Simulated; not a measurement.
# F6Cs2Cu, a composed functional: a self-consistent calculation at fixed positions

Program: an electronic-structure code (development build), plane waves with its own PAW datasets. The cell is strained, with displaced atoms. It was generated, and needn't be a real material.

## Input

Lengths are in Å, energies in eV and positions fractional. Keys for the starting density, mixing and convergence are left out.

```yaml
crystal:
  lattice:
    - [-3.15281, 3.198442, 4.632148]
    - [3.228682, -3.204764, 4.690307]
    - [3.106272, 3.158226, -4.636621]
  atoms:
    - { symbol: F, position: [0.18058, 0.204093, 0.987955] }
    - { symbol: F, position: [0.776401, 0.800239, 0.988763] }
    - { symbol: F, position: [0.252215, 0.229062, 0.441917] }
    - { symbol: F, position: [0.203533, 0.771709, 0.970305] }
    - { symbol: F, position: [0.797807, 0.778931, 0.584375] }
    - { symbol: F, position: [0.775165, 0.18969, 0.00402] }
    - { symbol: Cs, position: [0.745621, 0.270261, 0.50948] }
    - { symbol: Cs, position: [0.251683, 0.73069, 0.497516] }
    - { symbol: Cu, position: [0.023631, 0.998098, 0.00051] }
kpoints:
  mp_grid: { grid: [2, 2, 3], shift: [0, 0, 0] }
magnetization:
  spin_polarized: false
scf:
  occupations: { method: fermi_dirac }
hamiltonian:
  pseudopotentials: { kind: paw }
  xc:
    exchange: pbe
    correlation: pbe
    exx: { coeff: 0.122, omega: 0.291 }
total_charge: 2
basis:
  ecutwfc: 420
```

## Result

The hybrid ran on the mesh above. Its free energy and density were then corrected to a 4×4×4 mesh, by adding the change that a PBE run showed between the two meshes.

- Free energy: -22819.5828 eV per cell, -2535.5092 eV per atom (its zero depends on the PAW datasets)
- Valence electrons: 77
- k-points at the start of the run: 8
- Spin: not polarised

Electrons near each atom are the smooth valence density's integral over a sphere (radii in Å: F 0.96, Cs 1.40, Cu 1.40). The spheres may overlap, only waves up to 11 Å⁻¹ are summed, and the values aren't ionic charges.

| Atom | Electrons |
|---|---|
| F 1 | 6.55 |
| F 2 | 6.43 |
| F 3 | 6.45 |
| F 4 | 6.50 |
| F 5 | 6.48 |
| F 6 | 6.43 |
| Cs 7 | 6.58 |
| Cs 8 | 6.58 |
| Cu 9 | 19.36 |

Long-wave Fourier components of the smooth valence density, as its integral over the cell times exp(-iG·r), in electrons:

| h k l | d, Å | Re | Im |
|---|---|---|---|
| 0 1 0 | 5.280 | 24.3 | 0.51 |
| 0 1 -1 | 5.254 | 29.8 | 0.33 |
| 1 0 0 | 5.248 | 24.8 | -2.08 |
| 1 0 -1 | 5.199 | 26.3 | -2.48 |
| 1 1 -1 | 4.661 | 19.6 | -2.90 |
| 1 -1 0 | 4.520 | 19.1 | -1.92 |
| 0 0 1 | 4.454 | 19.1 | 3.01 |
| 0 2 -1 | 3.265 | 14.4 | 0.31 |
| 1 1 0 | 3.238 | 12.6 | 0.93 |
| 2 0 -1 | 3.224 | 12.0 | -8.84 |
| 1 1 -2 | 3.203 | 13.6 | -0.93 |
| 1 -1 1 | 3.178 | 12.7 | 1.88 |
| 1 -1 -1 | 3.167 | 11.7 | 0.61 |
| 1 2 -1 | 2.808 | 10.4 | -1.00 |

This state isn't known to be the ground state.
